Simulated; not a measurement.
# I2Ag2, PBE: a self-consistent calculation at fixed positions

Program: an electronic-structure code (development build), plane waves with its own PAW datasets. The cell is a known structure type with other elements put in, at an estimated volume. It was generated, and needn't be a real material.

## Input

Lengths are in Å, energies in eV and positions fractional. Keys for the starting density, mixing and convergence are left out.

```yaml
crystal:
  lattice:
    - [4.523145, 0.0, 0.0]
    - [-2.261572, 3.917159, 0.0]
    - [0.0, 0.0, 7.440625]
  atoms:
    - { symbol: I, position: [0.3333, 0.6667, 0.0] }
    - { symbol: I, position: [0.6666, 0.3333, 0.5] }
    - { symbol: Ag, position: [0.3333, 0.6667, 0.375] }
    - { symbol: Ag, position: [0.6666, 0.3333, 0.875] }
kpoints:
  mp_grid: { grid: [5, 5, 3], shift: [0.0, 0.0, 0.0] }
magnetization:
  spin_polarized: false
scf:
  occupations: { method: fermi_dirac }
  lower_state_search: "off"
hamiltonian:
  pseudopotentials: { kind: paw }
  xc: pbe
basis:
  ecutwfc: 420
```

## Result

- Free energy: -30207.8742 eV per cell, -7551.9685 eV per atom (its zero depends on the PAW datasets)
- Energy extrapolated to zero smearing: -30207.8741 eV per cell
- Valence electrons: 72
- k-points at the start of the run: 18
- Spin: not polarised

Electrons near each atom are the smooth valence density's integral over a sphere (radii in Å: I 1.40, Ag 1.40). The spheres may overlap, only waves up to 11 Å⁻¹ are summed, and the values aren't ionic charges.

| Atom | Electrons |
|---|---|
| I 1 | 15.16 |
| I 2 | 15.16 |
| Ag 3 | 18.05 |
| Ag 4 | 18.05 |

Long-wave Fourier components of the smooth valence density, as its integral over the cell times exp(-iG·r), in electrons:

| h k l | d, Å | Re | Im |
|---|---|---|---|
| 0 1 0 | 3.917 | -27.0 | 0.00 |
| 1 0 0 | 3.917 | -27.0 | -0.01 |
| 1 -1 0 | 3.917 | -27.0 | -0.01 |
| 0 0 2 | 3.720 | 23.7 | 28.8 |
| 0 1 1 | 3.466 | 17.0 | 2.60 |
| 0 1 -1 | 3.466 | -17.0 | 2.60 |
| 1 0 1 | 3.466 | -17.0 | -2.61 |
| 1 0 -1 | 3.466 | 17.0 | -2.60 |
| 1 -1 1 | 3.466 | 17.0 | 2.61 |
| 1 -1 -1 | 3.466 | -17.0 | 2.60 |
| 0 1 2 | 2.698 | -9.15 | -11.6 |
| 0 1 -2 | 2.698 | -9.15 | 11.6 |
| 1 0 2 | 2.698 | -9.15 | -11.6 |
| 1 0 -2 | 2.698 | -9.16 | 11.6 |

This state isn't known to be the ground state.
